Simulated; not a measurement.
# Sb4V2O10, a composed functional: a self-consistent calculation at fixed positions

Program: an electronic-structure code (development build), plane waves with its own PAW datasets. The cell is strained, with displaced atoms. It was generated, and needn't be a real material.

## Input

Lengths are in Å, energies in eV and positions fractional. Keys for the starting density, mixing and convergence are left out.

```yaml
crystal:
  lattice:
    - [8.99020882, 2.32740244, -0.00538457]
    - [9.02366294, -2.45297757, -0.01992827]
    - [0.50209056, -0.02007007, -5.48568622]
  atoms:
    - { symbol: Sb, position: [0.87119225, 0.43758092, 0.84702363] }
    - { symbol: Sb, position: [0.5417608, 0.12008082, 0.65631914] }
    - { symbol: Sb, position: [0.11833608, 0.56647045, 0.12279207] }
    - { symbol: Sb, position: [0.43922529, 0.88890695, 0.34019443] }
    - { symbol: V, position: [0.39823183, 0.6025235, 0.7532839] }
    - { symbol: V, position: [0.59556195, 0.39240851, 0.25412502] }
    - { symbol: O, position: [0.04337046, 0.9545308, 0.7567546] }
    - { symbol: O, position: [0.97704227, 0.02746976, 0.27723709] }
    - { symbol: O, position: [0.56539264, 0.58221061, 0.98069637] }
    - { symbol: O, position: [0.41187255, 0.43348384, 0.51134207] }
    - { symbol: O, position: [0.42459209, 0.41328081, 0.01874696] }
    - { symbol: O, position: [0.56890237, 0.57851899, 0.46716136] }
    - { symbol: O, position: [0.61447904, 0.79764217, 0.66860831] }
    - { symbol: O, position: [0.19863314, 0.38792462, 0.85242015] }
    - { symbol: O, position: [0.4014802, 0.19092187, 0.35160305] }
    - { symbol: O, position: [0.80118594, 0.60205882, 0.15104636] }
kpoints:
  mp_grid: { grid: [4, 4, 4], shift: [0.0, 0.5, 0.0] }
magnetization:
  spin_polarized: false
scf:
  occupations: { method: fermi_dirac }
  lower_state_search: "off"
hamiltonian:
  pseudopotentials: { kind: paw }
  xc: { exchange: slater, correlation: none }
basis:
  ecutwfc: 420
```

## Result

- Free energy: -35825.9008 eV per cell, -2239.1188 eV per atom (its zero depends on the PAW datasets)
- Energy extrapolated to zero smearing: -35825.8424 eV per cell
- Valence electrons: 146
- k-points at the start of the run: 32
- Spin: not polarised

Electrons near each atom are the smooth valence density's integral over a sphere (radii in Å: Sb 1.40, V 1.40, O 0.95). The spheres may overlap, only waves up to 11 Å⁻¹ are summed, and the values aren't ionic charges.

| Atom | Electrons |
|---|---|
| Sb 1 | 13.51 |
| Sb 2 | 13.56 |
| Sb 3 | 13.69 |
| Sb 4 | 13.27 |
| V 5 | 13.29 |
| V 6 | 13.08 |
| O 7 | 5.52 |
| O 8 | 5.45 |
| O 9 | 5.76 |
| O 10 | 5.68 |
| O 11 | 5.82 |
| O 12 | 5.68 |
| O 13 | 5.66 |
| O 14 | 5.78 |
| O 15 | 5.68 |
| O 16 | 5.69 |

Long-wave Fourier components of the smooth valence density, as its integral over the cell times exp(-iG·r), in electrons:

| h k l | d, Å | Re | Im |
|---|---|---|---|
| 1 1 0 | 8.968 | 5.35 | 0.41 |
| 0 0 1 | 5.485 | 2.20 | 0.98 |
| 1 1 1 | 4.885 | -0.72 | -0.43 |
| 0 1 0 | 4.634 | -33.2 | 0.22 |
| 1 0 0 | 4.604 | -35.3 | -2.15 |
| 1 1 -1 | 4.498 | -0.78 | 2.35 |
| 2 2 0 | 4.484 | 4.97 | -0.47 |
| 1 2 0 | 3.758 | 8.75 | 0.46 |
| 2 1 0 | 3.709 | 15.0 | -1.63 |
| 2 2 1 | 3.640 | -0.16 | 0.31 |
| 0 1 1 | 3.593 | -25.7 | 0.15 |
| 1 0 1 | 3.558 | 23.8 | 0.73 |
| 1 0 -1 | 3.495 | 24.7 | -1.19 |
| 0 1 -1 | 3.489 | -26.4 | 2.57 |

This state isn't known to be the ground state.
